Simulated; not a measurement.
# H2Si2Yb, r2SCAN: a self-consistent calculation at fixed positions

Program: an electronic-structure code (development build), plane waves with its own PAW datasets. The cell is a known structure type with other elements put in, then strained and with its atoms displaced. It was generated, and needn't be a real material.

## Input

Lengths are in Å, energies in eV and positions fractional. Keys for the starting density, mixing and convergence are left out.

```yaml
crystal:
  lattice:
    - [-0.05045, 3.86312, -0.054862]
    - [3.710826, -0.05045, 0.089458]
    - [1.722664, 1.972277, -4.557577]
  atoms:
    - { symbol: H, position: [0.736545, 0.293273, 0.487642] }
    - { symbol: H, position: [0.266146, 0.831066, 0.446333] }
    - { symbol: Si, position: [0.304889, 0.319452, 0.26446] }
    - { symbol: Si, position: [0.68365, 0.639304, 0.685596] }
    - { symbol: Yb, position: [0.004766, 0.992014, 0.99528] }
kpoints:
  mp_grid: { grid: [5, 5, 4], shift: [0.0, 0.0, 0.5] }
magnetization:
  spin_polarized: false
scf:
  occupations: { method: gaussian, width: 0.0106 }
  lower_state_search: standard
hamiltonian:
  pseudopotentials: { kind: paw }
  xc: r2scan
basis:
  ecutwfc: 500
```

## Result

- Free energy: -15113.8865 eV per cell, -3022.7773 eV per atom (its zero depends on the PAW datasets)
- Energy extrapolated to zero smearing: -15113.8864 eV per cell
- Valence electrons: 34
- k-points at the start of the run: 50
- Spin: not polarised

Electrons near each atom are the smooth valence density's integral over a sphere (radii in Å: H 0.66, Si 1.40, Yb 1.40). The spheres may overlap, only waves up to 11 Å⁻¹ are summed, and the values aren't ionic charges.

| Atom | Electrons |
|---|---|
| H 1 | 0.57 |
| H 2 | 0.60 |
| Si 3 | 3.35 |
| Si 4 | 3.23 |
| Yb 5 | 22.14 |

Long-wave Fourier components of the smooth valence density, as its integral over the cell times exp(-iG·r), in electrons:

| h k l | d, Å | Re | Im |
|---|---|---|---|
| 0 0 1 | 4.570 | 17.2 | 0.08 |
| 1 0 1 | 3.592 | 15.4 | -0.54 |
| 1 0 0 | 3.522 | 16.6 | -0.60 |
| 0 1 0 | 3.493 | 16.3 | 0.59 |
| 0 1 1 | 3.380 | 15.5 | 0.79 |
| 1 -1 0 | 2.709 | 15.6 | -1.81 |
| 1 1 1 | 2.640 | 15.0 | 1.36 |
| 1 0 2 | 2.424 | 14.9 | 0.70 |
| 0 1 -1 | 2.410 | 14.7 | 0.40 |
| 1 -1 1 | 2.387 | 14.8 | -0.16 |
| 1 0 -1 | 2.360 | 14.9 | -0.96 |
| 0 1 2 | 2.301 | 13.8 | 1.69 |
| 1 1 0 | 2.301 | 14.1 | -0.17 |
| 0 0 2 | 2.285 | 13.9 | 1.03 |

This state isn't known to be the ground state.
